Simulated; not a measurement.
# La2F3, a composed functional: a self-consistent calculation at fixed positions

Program: an electronic-structure code (development build), plane waves with its own PAW datasets. The cell is a known structure type with other elements put in, at an estimated volume. It was generated, and needn't be a real material.

## Input

Lengths are in Å, energies in eV and positions fractional. Keys for the starting density, mixing and convergence are left out.

```yaml
crystal:
  lattice:
    - [4.077626, 0.0, 0.0]
    - [-2.038813, 3.531328, 0.0]
    - [0.0, 0.0, 6.349891]
  atoms:
    - { symbol: La, position: [0.3333, 0.6667, 0.25] }
    - { symbol: La, position: [0.6667, 0.3333, 0.75] }
    - { symbol: F, position: [0.25, 0.25, 0.0] }
    - { symbol: F, position: [0.75, 0.0, 0.0] }
    - { symbol: F, position: [0.0, 0.75, 0.0] }
kpoints:
  mp_grid: { grid: [5, 5, 3], shift: [0.0, 0.0, 0.5] }
magnetization:
  spin_polarized: false
scf:
  occupations: { method: fermi_dirac }
  lower_state_search: "off"
hamiltonian:
  pseudopotentials: { kind: paw }
  xc: { exchange: rpbe, correlation: vwn5 }
basis:
  ecutwfc: 420
```

## Result

- Free energy: -15108.8380 eV per cell, -3021.7676 eV per atom (its zero depends on the PAW datasets)
- Energy extrapolated to zero smearing: -15108.7669 eV per cell
- Valence electrons: 43
- k-points at the start of the run: 24
- Spin: not polarised

Electrons near each atom are the smooth valence density's integral over a sphere (radii in Å: La 1.40, F 0.96). The spheres may overlap, only waves up to 11 Å⁻¹ are summed, and the values aren't ionic charges.

| Atom | Electrons |
|---|---|
| La 1 | 8.37 |
| La 2 | 8.37 |
| F 3 | 6.92 |
| F 4 | 6.92 |
| F 5 | 6.92 |

Long-wave Fourier components of the smooth valence density, as its integral over the cell times exp(-iG·r), in electrons:

| h k l | d, Å | Re | Im |
|---|---|---|---|
| 0 0 1 | 6.350 | 19.8 | 0.00 |
| 0 1 0 | 3.531 | 0.79 | 0.00 |
| 1 0 0 | 3.531 | 0.79 | 0.00 |
| 1 -1 0 | 3.531 | 0.79 | 0.00 |
| 0 0 2 | 3.175 | 8.34 | 0.00 |
| 1 0 1 | 3.086 | -2.04 | 0.00 |
| 1 0 -1 | 3.086 | 12.8 | 0.00 |
| 0 1 1 | 3.086 | 12.8 | 0.00 |
| 0 1 -1 | 3.086 | -2.04 | 0.00 |
| 1 -1 1 | 3.086 | 12.8 | 0.00 |
| 1 -1 -1 | 3.086 | -2.04 | 0.00 |
| 0 1 2 | 2.361 | 7.21 | 0.00 |
| 0 1 -2 | 2.361 | 7.25 | 0.00 |
| 1 0 2 | 2.361 | 7.25 | 0.00 |

This state isn't known to be the ground state.
